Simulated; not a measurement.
# NbCrF6, PBE +U: a self-consistent calculation at fixed positions

Program: an electronic-structure code (development build), plane waves with its own PAW datasets. The cell is a slab in vacuum. It was generated, and needn't be a real material.

## Input

Lengths are in Å, energies in eV and positions fractional. Keys for the starting density, mixing and convergence are left out.

```yaml
crystal:
  lattice:
    - [5.765319, 0.0, 0.0]
    - [2.70339, -4.800642, 0.0]
    - [0.0, 0.0, 20.27497532]
  atoms:
    - { symbol: Nb, position: [0.70553, 0.852599, 0.52009245] }
    - { symbol: Cr, position: [0.422467, 0.470575, 0.41923602] }
    - { symbol: F, position: [0.815239, 0.003259, 0.57973623] }
    - { symbol: F, position: [0.88163, 0.476937, 0.57758838] }
    - { symbol: F, position: [0.589465, 0.662546, 0.47638224] }
    - { symbol: F, position: [0.575287, 0.158451, 0.46832611] }
    - { symbol: F, position: [0.415438, 0.953659, 0.58076398] }
    - { symbol: F, position: [0.07573, 0.685624, 0.48953096] }
kpoints:
  mp_grid: { grid: [4, 4, 1], shift: [0.5, 0.5, 0.0] }
magnetization:
  spin_polarized: true
scf:
  occupations: { method: methfessel_paxton, width: 0.1742 }
hamiltonian:
  pseudopotentials: { kind: paw }
  xc: pbe
  hubbard:
    projectors: all-electron-ortho-atomic
    sites: [{ species: Cr, l: d, u_eff: 4.88 }]
efield:
  axis: 3
  dipole_correction: true
basis:
  ecutwfc: 420
```

## Result

- Free energy: -12778.9630 eV per cell, -1597.3704 eV per atom (its zero depends on the PAW datasets)
- Energy extrapolated to zero smearing: -12778.9631 eV per cell
- Valence electrons: 69
- k-points at the start of the run: 8
- Spin: collinear
- Total spin moment of the cell: about 5.0 μB

Electrons near each atom are the smooth valence density's integral over a sphere (radii in Å: Nb 1.40, Cr 1.40, F 0.96). The spheres may overlap, only waves up to 11 Å⁻¹ are summed, and the values aren't ionic charges. The spin moments are the program's own, from other spheres that don't overlap.

| Atom | Electrons | Spin moment, μB |
|---|---|---|
| Nb 1 | 13.08 | 0.02 |
| Cr 2 | 13.40 | 3.20 |
| F 3 | 6.78 | 0.00 |
| F 4 | 6.62 | -0.01 |
| F 5 | 6.89 | 0.01 |
| F 6 | 6.91 | 0.00 |
| F 7 | 6.66 | 0.00 |
| F 8 | 6.73 | 0.00 |

Eigenvalues of the Hubbard occupation matrices (spin up; spin down):

- Cr 2 3d: 0.91 0.98 0.98 0.99 0.99; 0.01 0.02 0.02 0.03 0.05

Long-wave Fourier components of the smooth valence density, as its integral over the cell times exp(-iG·r), in electrons:

| h k l | d, Å | Re | Im |
|---|---|---|---|
| 0 0 1 | 20.275 | -63.7 | 2.27 |
| 0 0 2 | 10.137 | 49.5 | -3.72 |
| 0 0 3 | 6.758 | -30.3 | 3.69 |
| 0 0 4 | 5.069 | 11.3 | -1.91 |
| 1 0 0 | 5.024 | -16.6 | 14.1 |
| 1 0 1 | 4.876 | 8.96 | -6.62 |
| 1 0 -1 | 4.876 | 21.3 | -20.7 |
| 1 1 0 | 4.861 | -5.74 | 13.0 |
| 0 1 0 | 4.801 | -2.18 | 12.0 |
| 1 1 1 | 4.727 | 11.7 | -20.5 |
| 1 1 -1 | 4.727 | 0.29 | -4.25 |
| 0 1 1 | 4.671 | -0.63 | -2.87 |
| 0 1 -1 | 4.671 | 3.87 | -21.3 |
| 1 0 2 | 4.501 | -0.54 | 0.05 |

This state isn't known to be the ground state.
